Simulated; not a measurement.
# S4InMo2, PBEsol with spin-orbit coupling: a self-consistent calculation at fixed positions

Program: an electronic-structure code (development build), plane waves with its own PAW datasets. The cell is a known structure type with other elements put in, at an estimated volume. It was generated, and needn't be a real material.

## Input

Lengths are in Å, energies in eV and positions fractional. Keys for the starting density, mixing and convergence are left out.

```yaml
crystal:
  lattice:
    - [0.0, 3.31055, 0.0]
    - [6.086051, 0.0, 0.0]
    - [-2.739971, 1.655275, -5.961731]
  atoms:
    - { symbol: S, position: [0.3675, 0.9726, 0.265] }
    - { symbol: S, position: [0.6325, 0.0274, 0.735] }
    - { symbol: In, position: [0.0, 0.0, 0.0] }
    - { symbol: S, position: [0.8938, 0.4493, 0.2124] }
    - { symbol: S, position: [0.1062, 0.5507, 0.7876] }
    - { symbol: Mo, position: [0.2561, 0.6904, 0.4878], spin: 2, spin_axis: [-0.40491, 0.24462, -0.88103] }
    - { symbol: Mo, position: [0.7439, 0.3096, 0.5122], spin: 2, spin_axis: [-0.40491, 0.24462, -0.88103] }
kpoints:
  mp_grid: { grid: [6, 3, 3], shift: [0.5, 0.0, 0.5] }
magnetization:
  noncollinear: true
  spin_orbit: true
scf:
  occupations: { method: fermi_dirac, width: 0.0714 }
hamiltonian:
  pseudopotentials: { kind: paw_fr }
  xc: pbesol
basis:
  ecutwfc: 420
```

## Result

- Free energy: -18867.2571 eV per cell, -2695.3224 eV per atom (its zero depends on the PAW datasets)
- Energy extrapolated to zero smearing: -18867.2302 eV per cell
- Valence electrons: 65
- k-points at the start of the run: 27
- Spin: spinor wavefunctions, with every site's spin moment under 0.01 μB

Electrons near each atom are the smooth valence density's integral over a sphere (radii in Å: S 1.32, In 1.40, Mo 1.40). The spheres may overlap, only waves up to 11 Å⁻¹ are summed, and the values aren't ionic charges.

| Atom | Electrons |
|---|---|
| S 1 | 5.51 |
| S 2 | 5.51 |
| In 3 | 11.87 |
| S 4 | 5.53 |
| S 5 | 5.53 |
| Mo 6 | 12.71 |
| Mo 7 | 12.71 |

Long-wave Fourier components of the smooth valence density, as its integral over the cell times exp(-iG·r), in electrons:

| h k l | d, Å | Re | Im |
|---|---|---|---|
| 0 0 1 | 5.962 | -11.2 | 0.00 |
| 0 1 0 | 5.530 | 2.55 | 0.00 |
| 0 1 -1 | 5.307 | 15.6 | 0.00 |
| 0 1 1 | 3.407 | 13.1 | 0.00 |
| 0 1 -2 | 3.252 | 4.50 | 0.00 |
| 1 0 0 | 3.190 | 7.89 | 0.00 |
| 1 0 1 | 3.190 | 7.89 | 0.00 |
| 0 2 -1 | 3.039 | 15.4 | 0.00 |
| 0 0 2 | 2.981 | 12.9 | 0.00 |
| 1 1 0 | 2.907 | 16.0 | 0.00 |
| 1 -1 1 | 2.907 | 16.0 | 0.00 |
| 0 2 0 | 2.765 | 4.65 | 0.00 |
| 0 2 -2 | 2.654 | -11.9 | 0.00 |
| 1 1 1 | 2.639 | -12.4 | 0.00 |

This state isn't known to be the ground state.
